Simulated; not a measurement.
# Sr2Au2As2, PBEsol with spin-orbit coupling: a self-consistent calculation at fixed positions

Program: an electronic-structure code (development build), plane waves with its own PAW datasets. The cell is a known structure type with other elements put in, at an estimated volume. It was generated, and needn't be a real material.

## Input

Lengths are in Å, energies in eV and positions fractional. Keys for the starting density, mixing and convergence are left out.

```yaml
crystal:
  lattice:
    - [4.459765, 0.0, 0.0]
    - [-2.229883, 3.862271, 0.0]
    - [0.0, 0.0, 8.164256]
  atoms:
    - { symbol: Sr, position: [0.0, 0.0, 0.0] }
    - { symbol: Sr, position: [0.0, 0.0, 0.5] }
    - { symbol: Au, position: [0.3333, 0.6667, 0.75] }
    - { symbol: Au, position: [0.6666, 0.3333, 0.25] }
    - { symbol: As, position: [0.3333, 0.6667, 0.25] }
    - { symbol: As, position: [0.6666, 0.3333, 0.75] }
kpoints:
  mp_grid: { grid: [5, 5, 3], shift: [0.0, 0.0, 0.5] }
magnetization:
  noncollinear: true
  spin_orbit: true
scf:
  occupations: { method: fermi_dirac, width: 0.0725 }
hamiltonian:
  pseudopotentials: { kind: paw_fr }
  xc: pbesol
basis:
  ecutwfc: 420
```

## Result

- Free energy: -42705.2140 eV per cell, -7117.5357 eV per atom (its zero depends on the PAW datasets)
- Energy extrapolated to zero smearing: -42705.2112 eV per cell
- Valence electrons: 88
- k-points at the start of the run: 18
- Spin: spinor wavefunctions, with every site's spin moment under 0.01 μB

Electrons near each atom are the smooth valence density's integral over a sphere (radii in Å: Sr 1.40, Au 1.40, As 1.40). The spheres may overlap, only waves up to 11 Å⁻¹ are summed, and the values aren't ionic charges.

| Atom | Electrons |
|---|---|
| Sr 1 | 8.06 |
| Sr 2 | 8.06 |
| Au 3 | 17.97 |
| Au 4 | 17.97 |
| As 5 | 14.19 |
| As 6 | 14.19 |

Long-wave Fourier components of the smooth valence density, as its integral over the cell times exp(-iG·r), in electrons:

| h k l | d, Å | Re | Im |
|---|---|---|---|
| 0 0 2 | 4.082 | -40.1 | 0.00 |
| 0 1 0 | 3.862 | -13.8 | 0.00 |
| 1 0 0 | 3.862 | -13.8 | -0.01 |
| 1 -1 0 | 3.862 | -13.8 | -0.01 |
| 0 1 1 | 3.491 | -3.68 | 0.00 |
| 0 1 -1 | 3.491 | 3.68 | 0.00 |
| 1 0 1 | 3.491 | 3.68 | 0.00 |
| 1 0 -1 | 3.491 | -3.68 | 0.00 |
| 1 -1 1 | 3.491 | -3.68 | 0.00 |
| 1 -1 -1 | 3.491 | 3.68 | 0.00 |
| 0 1 2 | 2.805 | 29.0 | 0.00 |
| 0 1 -2 | 2.805 | 29.0 | 0.00 |
| 1 0 2 | 2.805 | 29.0 | 0.01 |
| 1 0 -2 | 2.805 | 29.0 | 0.01 |

This state isn't known to be the ground state.
